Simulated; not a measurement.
# CeTe, PBE: a self-consistent calculation at fixed positions

Program: an electronic-structure code (development build), plane waves with its own PAW datasets. The cell is disordered. It was generated, and needn't be a real material.

## Input

Lengths are in Å, energies in eV and positions fractional. Keys for the starting density, mixing and convergence are left out.

```yaml
crystal:
  lattice:
    - [3.849046, 0.236102, 1.388947]
    - [0.297747, 4.155402, 0.252753]
    - [0.214878, 0.420416, 4.365729]
  atoms:
    - { symbol: Ce, position: [0.309632, 0.590427, 0.374841] }
    - { symbol: Te, position: [0.908511, 0.065443, 0.954234] }
kpoints:
  mp_grid: { grid: [5, 5, 5], shift: [0.5, 0.0, 0.5] }
magnetization:
  spin_polarized: false
scf:
  occupations: { method: fermi_dirac }
  lower_state_search: "off"
hamiltonian:
  pseudopotentials: { kind: paw }
  xc: pbe
basis:
  ecutwfc: 420
```

## Result

- Free energy: -13557.7883 eV per cell, -6778.8941 eV per atom (its zero depends on the PAW datasets)
- Energy extrapolated to zero smearing: -13557.6202 eV per cell
- Valence electrons: 28
- k-points at the start of the run: 63
- Spin: not polarised

Electrons near each atom are the smooth valence density's integral over a sphere (radii in Å: Ce 1.40, Te 1.40). The spheres may overlap, only waves up to 11 Å⁻¹ are summed, and the values aren't ionic charges.

| Atom | Electrons |
|---|---|
| Ce 1 | 9.32 |
| Te 2 | 14.21 |

Long-wave Fourier components of the smooth valence density, as its integral over the cell times exp(-iG·r), in electrons:

| h k l | d, Å | Re | Im |
|---|---|---|---|
| 0 1 0 | 4.103 | 5.05 | -0.98 |
| 0 0 1 | 4.021 | 6.42 | -1.47 |
| 1 0 0 | 3.761 | 7.10 | 0.26 |
| 1 0 1 | 3.469 | 4.57 | 13.3 |
| 0 1 1 | 3.049 | 14.0 | -0.17 |
| 1 1 1 | 2.924 | 7.61 | -0.37 |
| 1 1 0 | 2.908 | 12.5 | 4.00 |
| 0 1 -1 | 2.723 | 7.35 | -9.23 |
| 1 -1 0 | 2.655 | 3.89 | 10.5 |
| 1 -1 1 | 2.440 | 4.69 | 5.54 |
| 1 0 -1 | 2.344 | 9.46 | 3.15 |
| 1 0 2 | 2.136 | 4.60 | 5.13 |
| 0 2 0 | 2.052 | 4.92 | -6.13 |
| 1 1 2 | 2.044 | 3.50 | 5.56 |

This state isn't known to be the ground state.
